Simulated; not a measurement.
# O4Zr2, r2SCAN: a self-consistent calculation at fixed positions

Program: an electronic-structure code (development build), plane waves with its own PAW datasets. The cell is strained, with displaced atoms. It was generated, and needn't be a real material.

## Input

Lengths are in Å, energies in eV and positions fractional. Keys for the starting density, mixing and convergence are left out.

```yaml
crystal:
  lattice:
    - [3.53563444, -0.01922761, -0.03845117]
    - [-0.01922761, 3.6151766, 0.0291385]
    - [-0.05547538, 0.04203954, 5.07683283]
  atoms:
    - { symbol: O, position: [0.03665188, 0.50349401, 0.03667747] }
    - { symbol: O, position: [0.98941896, 0.48451163, 0.54657296] }
    - { symbol: O, position: [0.53351473, 0.04640633, 0.46313194] }
    - { symbol: O, position: [0.50256632, 0.97769488, 0.9530978] }
    - { symbol: Zr, position: [0.03068536, 0.00681396, 0.02606022] }
    - { symbol: Zr, position: [0.49872079, 0.46029967, 0.4923329] }
kpoints:
  mp_grid: { grid: [5, 5, 4], shift: [0.0, 0.0, 0.5] }
magnetization:
  spin_polarized: false
scf:
  occupations: { method: methfessel_paxton, width: 0.0996 }
  lower_state_search: "off"
hamiltonian:
  pseudopotentials: { kind: paw }
  xc: r2scan
basis:
  ecutwfc: 500
```

## Result

- Free energy: -10662.3901 eV per cell, -1777.0650 eV per atom (its zero depends on the PAW datasets)
- Energy extrapolated to zero smearing: -10662.3901 eV per cell
- Valence electrons: 48
- k-points at the start of the run: 50
- Spin: not polarised

Electrons near each atom are the smooth valence density's integral over a sphere (radii in Å: O 0.95, Zr 1.40). The spheres may overlap, only waves up to 11 Å⁻¹ are summed, and the values aren't ionic charges.

| Atom | Electrons |
|---|---|
| O 1 | 6.07 |
| O 2 | 6.10 |
| O 3 | 6.32 |
| O 4 | 6.08 |
| Zr 5 | 12.07 |
| Zr 6 | 12.98 |

Long-wave Fourier components of the smooth valence density, as its integral over the cell times exp(-iG·r), in electrons:

| h k l | d, Å | Re | Im |
|---|---|---|---|
| 0 0 1 | 5.075 | -0.13 | -1.20 |
| 0 1 0 | 3.615 | -0.19 | -3.19 |
| 1 0 0 | 3.535 | -0.18 | -1.09 |
| 0 1 1 | 2.967 | 11.0 | 2.97 |
| 1 0 -1 | 2.931 | 11.6 | -2.52 |
| 0 1 -1 | 2.922 | 11.8 | 4.17 |
| 1 0 1 | 2.872 | 10.8 | -3.77 |
| 1 -1 0 | 2.541 | -6.74 | -0.59 |
| 0 0 2 | 2.538 | 24.0 | -1.14 |
| 1 1 0 | 2.514 | -6.25 | 1.91 |
| 1 -1 -1 | 2.297 | 0.33 | 3.17 |
| 1 1 -1 | 2.257 | -1.24 | -1.27 |
| 1 1 1 | 2.249 | 0.41 | -3.99 |
| 1 -1 1 | 2.248 | -0.15 | 0.53 |

This state isn't known to be the ground state.
